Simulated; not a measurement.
# Cu2Sn2Tb, r2SCAN: a self-consistent calculation at fixed positions

Program: an electronic-structure code (development build), plane waves with its own PAW datasets. The cell is a known structure type with other elements put in, at an estimated volume. It was generated, and needn't be a real material.

## Input

Lengths are in Å, energies in eV and positions fractional. Keys for the starting density, mixing and convergence are left out.

```yaml
crystal:
  lattice:
    - [0.0, 4.20875, 0.0]
    - [4.20875, 0.0, 0.0]
    - [2.104375, 2.104375, -5.361811]
  atoms:
    - { symbol: Cu, position: [0.75, 0.25, 0.5] }
    - { symbol: Cu, position: [0.25, 0.75, 0.5] }
    - { symbol: Sn, position: [0.368, 0.368, 0.264] }
    - { symbol: Sn, position: [0.632, 0.632, 0.736] }
    - { symbol: Tb, position: [0.0, 0.0, 0.0] }
kpoints:
  mp_grid: { grid: [5, 5, 4], shift: [0.0, 0.0, 0.0] }
magnetization:
  spin_polarized: false
scf:
  occupations: { method: fermi_dirac }
  lower_state_search: standard
hamiltonian:
  pseudopotentials: { kind: paw }
  xc: r2scan
basis:
  ecutwfc: 500
```

## Result

- Free energy: -35292.6048 eV per cell, -7058.5210 eV per atom (its zero depends on the PAW datasets)
- Energy extrapolated to zero smearing: -35292.5294 eV per cell
- Valence electrons: 85
- k-points at the start of the run: 33
- Spin: not polarised

Electrons near each atom are the smooth valence density's integral over a sphere (radii in Å: Cu 1.40, Sn 1.40, Tb 1.40). The spheres may overlap, only waves up to 11 Å⁻¹ are summed, and the values aren't ionic charges.

| Atom | Electrons |
|---|---|
| Cu 1 | 18.89 |
| Cu 2 | 18.89 |
| Sn 3 | 12.64 |
| Sn 4 | 12.64 |
| Tb 5 | 16.71 |

Long-wave Fourier components of the smooth valence density, as its integral over the cell times exp(-iG·r), in electrons:

| h k l | d, Å | Re | Im |
|---|---|---|---|
| 0 0 1 | 5.362 | -20.9 | 0.00 |
| 0 1 0 | 3.918 | 0.30 | 0.00 |
| 0 1 1 | 3.918 | 0.31 | 0.00 |
| 1 0 0 | 3.918 | 0.30 | 0.00 |
| 1 0 1 | 3.918 | 0.31 | 0.00 |
| 1 1 1 | 2.976 | -1.45 | 0.00 |
| 1 -1 0 | 2.976 | -1.44 | 0.00 |
| 0 1 2 | 2.724 | 22.6 | 0.00 |
| 0 1 -1 | 2.724 | 22.6 | 0.00 |
| 1 0 2 | 2.724 | 22.6 | 0.00 |
| 1 0 -1 | 2.724 | 22.6 | 0.00 |
| 0 0 2 | 2.681 | 23.6 | 0.00 |
| 1 1 0 | 2.602 | 36.2 | 0.00 |
| 1 1 2 | 2.602 | 36.2 | 0.00 |

This state isn't known to be the ground state.
